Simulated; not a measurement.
# Mg4Te4, PBE: a self-consistent calculation at fixed positions

Program: an electronic-structure code (development build), plane waves with its own PAW datasets. The cell is strained, with displaced atoms. It was generated, and needn't be a real material.

## Input

Lengths are in Å, energies in eV and positions fractional. Keys for the starting density, mixing and convergence are left out.

```yaml
crystal:
  lattice:
    - [6.751897, 3.895621, -0.009983]
    - [-2.261805, 3.914973, -0.012357]
    - [0.001933, -0.022126, 7.400174]
  atoms:
    - { symbol: Mg, position: [0.195163, 0.527347, 0.982974] }
    - { symbol: Mg, position: [0.682045, 0.968036, 0.010307] }
    - { symbol: Mg, position: [0.320549, 0.015464, 0.502624] }
    - { symbol: Mg, position: [0.831018, 0.500765, 0.470031] }
    - { symbol: Te, position: [0.133984, 0.513, 0.364181] }
    - { symbol: Te, position: [0.661262, 0.939897, 0.355227] }
    - { symbol: Te, position: [0.367017, 0.963025, 0.90424] }
    - { symbol: Te, position: [0.815736, 0.53117, 0.871922] }
kpoints:
  mp_grid: { grid: [3, 4, 3], shift: [0.0, 0.0, 0.5] }
magnetization:
  spin_polarized: false
scf:
  occupations: { method: fermi_dirac }
  lower_state_search: "off"
hamiltonian:
  pseudopotentials: { kind: paw }
  xc: pbe
basis:
  ecutwfc: 420
```

## Result

- Free energy: -35620.2431 eV per cell, -4452.5304 eV per atom (its zero depends on the PAW datasets)
- Energy extrapolated to zero smearing: -35620.2431 eV per cell
- Valence electrons: 104
- k-points at the start of the run: 19
- Spin: not polarised

Electrons near each atom are the smooth valence density's integral over a sphere (radii in Å: Mg 1.40, Te 1.40). The spheres may overlap, only waves up to 11 Å⁻¹ are summed, and the values aren't ionic charges.

| Atom | Electrons |
|---|---|
| Mg 1 | 8.95 |
| Mg 2 | 9.25 |
| Mg 3 | 8.76 |
| Mg 4 | 9.08 |
| Te 5 | 14.27 |
| Te 6 | 14.32 |
| Te 7 | 14.32 |
| Te 8 | 14.26 |

Long-wave Fourier components of the smooth valence density, as its integral over the cell times exp(-iG·r), in electrons:

| h k l | d, Å | Re | Im |
|---|---|---|---|
| 1 0 0 | 7.795 | -2.09 | 3.59 |
| 0 0 1 | 7.400 | 3.72 | -4.89 |
| 1 0 -1 | 5.374 | -7.38 | 2.69 |
| 1 0 1 | 5.360 | -5.19 | -2.55 |
| 0 1 0 | 4.521 | -1.00 | 13.3 |
| 1 -1 0 | 3.912 | -34.4 | 1.74 |
| 1 1 0 | 3.910 | -42.1 | -3.02 |
| 2 0 0 | 3.898 | -35.5 | -0.06 |
| 0 1 -1 | 3.868 | 1.42 | 5.41 |
| 0 1 1 | 3.849 | 3.18 | 2.79 |
| 0 0 2 | 3.700 | 29.2 | 46.5 |
| 1 1 -1 | 3.466 | -18.6 | -2.09 |
| 1 -1 1 | 3.463 | 21.5 | 4.85 |
| 1 -1 -1 | 3.454 | -25.1 | 2.80 |

This state isn't known to be the ground state.
